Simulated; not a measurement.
# P2K4Mo, a composed functional: a self-consistent calculation at fixed positions

Program: an electronic-structure code (development build), plane waves with its own PAW datasets. The cell is a known structure type with other elements put in, at an estimated volume. It was generated, and needn't be a real material.

## Input

Lengths are in Å, energies in eV and positions fractional. Keys for the starting density, mixing and convergence are left out.

```yaml
crystal:
  lattice:
    - [5.733352, 0.0, 0.0]
    - [-2.866676, 4.965228, 0.0]
    - [0.0, -3.310149, 8.595236]
  atoms:
    - { symbol: P, position: [0.07885, 0.1577, 0.23655] }
    - { symbol: P, position: [0.92115, 0.8423, 0.76345] }
    - { symbol: K, position: [0.37662, 0.75324, 0.12986] }
    - { symbol: K, position: [0.62338, 0.24676, 0.87014] }
    - { symbol: K, position: [0.20862, 0.41724, 0.62586] }
    - { symbol: K, position: [0.79138, 0.58276, 0.37414] }
    - { symbol: Mo, position: [0.0, 0.0, 0.0] }
kpoints:
  mp_grid: { grid: [4, 4, 2], shift: [0.0, 0.5, 0.5] }
magnetization:
  spin_polarized: false
scf:
  occupations: { method: fermi_dirac }
  lower_state_search: "off"
hamiltonian:
  pseudopotentials: { kind: paw }
  xc:
    exchange: { pbe: { weight: 1.0, kappa: 0.785, mu: 0.1328 } }
    correlation: { pbe: { weight: 1.0, beta: 0.0759 } }
basis:
  ecutwfc: 420
```

## Result

- Free energy: -12423.8643 eV per cell, -1774.8378 eV per atom (its zero depends on the PAW datasets)
- Energy extrapolated to zero smearing: -12423.7262 eV per cell
- Valence electrons: 60
- k-points at the start of the run: 10
- Spin: not polarised

Electrons near each atom are the smooth valence density's integral over a sphere (radii in Å: P 1.39, K 1.40, Mo 1.40). The spheres may overlap, only waves up to 11 Å⁻¹ are summed, and the values aren't ionic charges.

| Atom | Electrons |
|---|---|
| P 1 | 4.92 |
| P 2 | 4.92 |
| K 3 | 7.86 |
| K 4 | 7.86 |
| K 5 | 7.82 |
| K 6 | 7.82 |
| Mo 7 | 13.13 |

Long-wave Fourier components of the smooth valence density, as its integral over the cell times exp(-iG·r), in electrons:

| h k l | d, Å | Re | Im |
|---|---|---|---|
| 0 0 1 | 8.595 | 13.6 | 0.00 |
| 1 0 0 | 4.876 | 11.1 | 0.00 |
| 1 -1 0 | 4.876 | 11.1 | 0.00 |
| 0 1 -1 | 4.876 | 11.1 | 0.00 |
| 0 1 0 | 4.633 | 3.03 | 0.00 |
| 1 0 -1 | 4.633 | 3.02 | 0.00 |
| 1 -1 1 | 4.633 | 3.02 | 0.00 |
| 0 0 2 | 4.298 | 3.14 | 0.00 |
| 0 1 -2 | 3.934 | 1.18 | 0.00 |
| 1 0 1 | 3.934 | 1.17 | 0.00 |
| 1 -1 -1 | 3.934 | 1.17 | 0.00 |
| 0 1 1 | 3.577 | 24.8 | 0.00 |
| 1 0 -2 | 3.577 | 24.8 | 0.00 |
| 1 -1 2 | 3.577 | 24.8 | 0.00 |

This state isn't known to be the ground state.
